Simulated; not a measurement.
# YCl6LiK2, a composed functional: a self-consistent calculation at fixed positions

Program: an electronic-structure code (development build), plane waves with its own PAW datasets. The cell is a known structure type with other elements put in, at an estimated volume, with no exact symmetry. It was generated, and needn't be a real material.

## Input

Lengths are in Å, energies in eV and positions fractional. Keys for the starting density, mixing and convergence are left out.

```yaml
crystal:
  lattice:
    - [0.00337279, 5.09032615, 5.04675095]
    - [5.13334512, -0.00681637, 5.05693909]
    - [5.15012006, 5.11728923, -0.02359131]
  atoms:
    - { symbol: "Y", position: [4.1e-05, 0.999101, 0.99975] }
    - { symbol: Cl, position: [0.742034, 0.245599, 0.260357] }
    - { symbol: Cl, position: [0.246777, 0.745374, 0.257081] }
    - { symbol: Cl, position: [0.250925, 0.749749, 0.750781] }
    - { symbol: Cl, position: [0.754001, 0.246382, 0.751742] }
    - { symbol: Cl, position: [0.254774, 0.248011, 0.749274] }
    - { symbol: Cl, position: [0.747212, 0.749088, 0.253445] }
    - { symbol: Li, position: [0.498128, 0.497226, 0.49887] }
    - { symbol: K, position: [0.25135, 0.246955, 0.248858] }
    - { symbol: K, position: [0.74323, 0.759278, 0.747316] }
kpoints:
  mp_grid: { grid: [3, 3, 3], shift: [0.0, 0.0, 0.5] }
magnetization:
  spin_polarized: false
scf:
  occupations: { method: fermi_dirac }
  lower_state_search: "off"
hamiltonian:
  pseudopotentials: { kind: paw }
  xc: { exchange: pbe, correlation: lyp }
basis:
  ecutwfc: 420
```

## Result

- Free energy: -13636.4423 eV per cell, -1363.6442 eV per atom (its zero depends on the PAW datasets)
- Energy extrapolated to zero smearing: -13636.4423 eV per cell
- Valence electrons: 74
- k-points at the start of the run: 14
- Spin: not polarised

Electrons near each atom are the smooth valence density's integral over a sphere (radii in Å: Y 1.40, Cl 1.28, Li 1.40, K 1.40). The spheres may overlap, only waves up to 11 Å⁻¹ are summed, and the values aren't ionic charges.

| Atom | Electrons |
|---|---|
| Y 1 | 8.97 |
| Cl 2 | 6.26 |
| Cl 3 | 6.26 |
| Cl 4 | 6.26 |
| Cl 5 | 6.27 |
| Cl 6 | 6.27 |
| Cl 7 | 6.27 |
| Li 8 | 2.66 |
| K 9 | 7.77 |
| K 10 | 7.77 |

Long-wave Fourier components of the smooth valence density, as its integral over the cell times exp(-iG·r), in electrons:

| h k l | d, Å | Re | Im |
|---|---|---|---|
| 0 0 1 | 5.919 | 5.35 | 0.00 |
| 0 1 0 | 5.893 | 6.86 | 0.00 |
| 1 1 1 | 5.882 | 6.16 | -0.04 |
| 1 0 0 | 5.877 | 5.40 | -0.04 |
| 0 1 1 | 5.140 | 7.61 | 0.44 |
| 1 0 1 | 5.107 | 7.59 | -0.32 |
| 1 1 0 | 5.064 | 7.51 | 0.79 |
| 1 1 2 | 3.630 | 11.0 | 0.87 |
| 1 -1 0 | 3.616 | 10.9 | 0.43 |
| 1 0 -1 | 3.612 | 11.0 | -0.26 |
| 0 1 -1 | 3.608 | 10.9 | -0.53 |
| 1 2 1 | 3.603 | 10.9 | 0.09 |
| 2 1 1 | 3.584 | 10.9 | 0.83 |
| 0 1 2 | 3.101 | 3.19 | -0.02 |

This state isn't known to be the ground state.
